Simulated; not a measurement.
# B4Pd4Ir4, PBE: a self-consistent calculation at fixed positions

Program: an electronic-structure code (development build), plane waves with its own PAW datasets. The cell matches entry 1511191 of the Crystallography Open Database, at 0.982 times its volume per atom.

## Input

Lengths are in Å, energies in eV and positions fractional. Keys for the starting density, mixing and convergence are left out.

```yaml
crystal:
  lattice:
    - [0.0, 4.359544, 3.290907]
    - [0.0, -4.359544, 3.290907]
    - [5.035519, 0.0, -3.290907]
  atoms:
    - { symbol: B, position: [0.698, 0.314, 0.966] }
    - { symbol: B, position: [0.348, 0.732, 0.034] }
    - { symbol: B, position: [0.482, 0.598, 0.534] }
    - { symbol: B, position: [0.064, 0.948, 0.466] }
    - { symbol: Pd, position: [0.8667, 0.53984, 0.73014] }
    - { symbol: Pd, position: [0.8097, 0.13656, 0.26986] }
    - { symbol: Pd, position: [0.88656, 0.0597, 0.76986] }
    - { symbol: Pd, position: [0.28984, 0.1167, 0.23014] }
    - { symbol: Ir, position: [0.64864, 0.6168, 0.26544] }
    - { symbol: Ir, position: [0.35136, 0.3832, 0.73456] }
    - { symbol: Ir, position: [0.1332, 0.60136, 0.23456] }
    - { symbol: Ir, position: [0.3668, 0.89864, 0.76544] }
kpoints:
  mp_grid: { grid: [4, 4, 4], shift: [0.0, 0.0, 0.0] }
magnetization:
  spin_polarized: false
scf:
  occupations: { method: fermi_dirac }
  lower_state_search: "off"
hamiltonian:
  pseudopotentials: { kind: paw }
  xc: pbe
basis:
  ecutwfc: 420
```

## Result

- Free energy: -76259.5228 eV per cell, -6354.9602 eV per atom (its zero depends on the PAW datasets)
- Energy extrapolated to zero smearing: -76259.4475 eV per cell
- Valence electrons: 152
- k-points at the start of the run: 18
- Spin: not polarised

Electrons near each atom are the smooth valence density's integral over a sphere (radii in Å: B 1.15, Pd 1.40, Ir 1.40). The spheres may overlap, only waves up to 11 Å⁻¹ are summed, and the values aren't ionic charges.

| Atom | Electrons |
|---|---|
| B 1 | 3.34 |
| B 2 | 3.34 |
| B 3 | 3.34 |
| B 4 | 3.34 |
| Pd 5 | 17.52 |
| Pd 6 | 17.52 |
| Pd 7 | 17.52 |
| Pd 8 | 17.52 |
| Ir 9 | 16.44 |
| Ir 10 | 16.44 |
| Ir 11 | 16.44 |
| Ir 12 | 16.44 |

Long-wave Fourier components of the smooth valence density, as its integral over the cell times exp(-iG·r), in electrons:

| h k l | d, Å | Re | Im |
|---|---|---|---|
| 0 1 0 | 4.658 | -0.51 | -4.88 |
| 0 1 -1 | 4.658 | 4.88 | -0.51 |
| 1 0 0 | 4.658 | 4.88 | -0.51 |
| 1 0 -1 | 4.658 | -0.51 | -4.88 |
| 1 -1 1 | 3.296 | -5.69 | 0.00 |
| 1 -1 -1 | 3.296 | -5.69 | 0.00 |
| 0 1 1 | 2.829 | 1.87 | -1.99 |
| 0 1 -2 | 2.829 | -1.99 | -1.87 |
| 1 0 1 | 2.829 | -1.99 | -1.87 |
| 1 0 -2 | 2.829 | 1.87 | -1.99 |
| 1 1 0 | 2.755 | 3.32 | -6.05 |
| 1 1 -2 | 2.755 | 3.32 | -6.05 |
| 0 2 -1 | 2.627 | 39.1 | -16.3 |
| 2 0 -1 | 2.627 | 39.1 | -16.3 |

This state isn't known to be the ground state.
